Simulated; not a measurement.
# Ru3B2Ce, r2SCAN: a self-consistent calculation at fixed positions

Program: an electronic-structure code (development build), plane waves with its own PAW datasets. The cell matches entry 1510974 of the Crystallography Open Database, at 1.000 times its volume per atom.

## Input

Lengths are in Å, energies in eV and positions fractional. Keys for the starting density, mixing and convergence are left out.

```yaml
crystal:
  lattice:
    - [5.527, 0.0, 0.0]
    - [-2.7635, 4.78652, 0.0]
    - [0.0, 0.0, 2.991]
  atoms:
    - { symbol: Ru, position: [0.5, 0.0, 0.5] }
    - { symbol: Ru, position: [0.5, 0.5, 0.5] }
    - { symbol: Ru, position: [0.0, 0.5, 0.5] }
    - { symbol: B, position: [0.3333, 0.6667, 0.0] }
    - { symbol: B, position: [0.6666, 0.3333, 0.0] }
    - { symbol: Ce, position: [0.0, 0.0, 0.0] }
kpoints:
  mp_grid: { grid: [4, 4, 6], shift: [0.0, 0.0, 0.5] }
magnetization:
  spin_polarized: false
scf:
  occupations: { method: cold, width: 0.0674 }
  lower_state_search: "off"
hamiltonian:
  pseudopotentials: { kind: paw }
  xc: r2scan
basis:
  ecutwfc: 500
```

## Result

- Free energy: -24578.1263 eV per cell, -4096.3544 eV per atom (its zero depends on the PAW datasets)
- Energy extrapolated to zero smearing: -24578.1279 eV per cell
- Valence electrons: 66
- k-points at the start of the run: 21
- Spin: not polarised

Electrons near each atom are the smooth valence density's integral over a sphere (radii in Å: Ru 1.40, B 1.15, Ce 1.40). The spheres may overlap, only waves up to 11 Å⁻¹ are summed, and the values aren't ionic charges.

| Atom | Electrons |
|---|---|
| Ru 1 | 15.56 |
| Ru 2 | 15.56 |
| Ru 3 | 15.56 |
| B 4 | 3.19 |
| B 5 | 3.19 |
| Ce 6 | 9.46 |

Long-wave Fourier components of the smooth valence density, as its integral over the cell times exp(-iG·r), in electrons:

| h k l | d, Å | Re | Im |
|---|---|---|---|
| 1 0 0 | 4.787 | -7.24 | 0.00 |
| 1 -1 0 | 4.787 | -7.24 | 0.00 |
| 0 1 0 | 4.787 | -7.24 | 0.00 |
| 0 0 1 | 2.991 | -21.6 | 0.00 |
| 2 -1 0 | 2.764 | -2.86 | 0.00 |
| 1 1 0 | 2.764 | -2.86 | 0.00 |
| 1 -2 0 | 2.764 | -2.86 | 0.00 |
| 1 0 1 | 2.537 | 10.3 | 0.00 |
| 1 0 -1 | 2.537 | 10.3 | 0.00 |
| 1 -1 1 | 2.537 | 10.3 | 0.00 |
| 1 -1 -1 | 2.537 | 10.3 | 0.00 |
| 0 1 1 | 2.537 | 10.3 | 0.00 |
| 0 1 -1 | 2.537 | 10.3 | 0.00 |
| 2 0 0 | 2.393 | 24.3 | 0.00 |

This state isn't known to be the ground state.
